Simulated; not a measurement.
# Eu2Si2K2S8, PBE: a self-consistent calculation at fixed positions

Program: an electronic-structure code (development build), plane waves with its own PAW datasets. The cell is strained, with displaced atoms. It was generated, and needn't be a real material.

## Input

Lengths are in Å, energies in eV and positions fractional. Keys for the starting density, mixing and convergence are left out.

```yaml
crystal:
  lattice:
    - [6.279323, -0.015098, -0.032557]
    - [-0.015465, 6.481702, 0.104674]
    - [-2.604307, 0.135845, 8.088969]
  atoms:
    - { symbol: Eu, position: [0.26312, 0.223531, 0.442785] }
    - { symbol: Eu, position: [0.761325, 0.699919, 0.5666] }
    - { symbol: Si, position: [0.682356, 0.138717, 0.308249] }
    - { symbol: Si, position: [0.256253, 0.683352, 0.670702] }
    - { symbol: K, position: [0.252767, 0.147711, 0.947504] }
    - { symbol: K, position: [0.757197, 0.680808, 0.053219] }
    - { symbol: S, position: [0.503369, 0.929714, 0.718421] }
    - { symbol: S, position: [0.543194, 0.449038, 0.298125] }
    - { symbol: S, position: [0.526056, 0.438659, 0.727496] }
    - { symbol: S, position: [0.446744, 0.949452, 0.253021] }
    - { symbol: S, position: [0.929539, 0.166784, 0.151628] }
    - { symbol: S, position: [0.054663, 0.651685, 0.811326] }
    - { symbol: S, position: [0.080338, 0.628303, 0.435884] }
    - { symbol: S, position: [0.925349, 0.106451, 0.581194] }
kpoints:
  mp_grid: { grid: [3, 3, 3], shift: [0.0, 0.5, 0.5] }
magnetization:
  spin_polarized: false
scf:
  occupations: { method: fermi_dirac }
  lower_state_search: "off"
hamiltonian:
  pseudopotentials: { kind: paw }
  xc: pbe
basis:
  ecutwfc: 420
```

## Result

- Free energy: -29099.5636 eV per cell, -2078.5403 eV per atom (its zero depends on the PAW datasets)
- Energy extrapolated to zero smearing: -29098.7493 eV per cell
- Valence electrons: 108
- k-points at the start of the run: 14
- Spin: not polarised

Electrons near each atom are the smooth valence density's integral over a sphere (radii in Å: Eu 1.40, Si 1.40, K 1.40, S 1.32). The spheres may overlap, only waves up to 11 Å⁻¹ are summed, and the values aren't ionic charges.

| Atom | Electrons |
|---|---|
| Eu 1 | 14.72 |
| Eu 2 | 14.98 |
| Si 3 | 4.13 |
| Si 4 | 4.38 |
| K 5 | 7.87 |
| K 6 | 7.84 |
| S 7 | 5.41 |
| S 8 | 5.44 |
| S 9 | 5.39 |
| S 10 | 5.67 |
| S 11 | 5.32 |
| S 12 | 5.71 |
| S 13 | 5.60 |
| S 14 | 5.34 |

Long-wave Fourier components of the smooth valence density, as its integral over the cell times exp(-iG·r), in electrons:

| h k l | d, Å | Re | Im |
|---|---|---|---|
| 0 0 1 | 8.072 | -24.0 | 1.88 |
| 0 1 0 | 6.479 | -0.12 | 1.17 |
| 1 0 0 | 5.967 | -2.62 | 0.77 |
| 1 0 -1 | 5.726 | 1.60 | -1.14 |
| 0 1 1 | 5.134 | -10.0 | -4.43 |
| 0 1 -1 | 4.975 | 17.6 | 3.85 |
| 1 1 0 | 4.401 | -26.7 | -5.96 |
| 1 -1 0 | 4.378 | 24.7 | -11.8 |
| 1 -1 -1 | 4.329 | -11.7 | -0.18 |
| 1 1 -1 | 4.253 | 11.5 | -4.58 |
| 1 0 1 | 4.212 | -1.34 | 2.64 |
| 0 0 2 | 4.036 | 10.6 | -3.21 |
| 1 0 -2 | 3.965 | -11.7 | 1.52 |
| 1 1 1 | 3.565 | 5.65 | -6.07 |

This state isn't known to be the ground state.
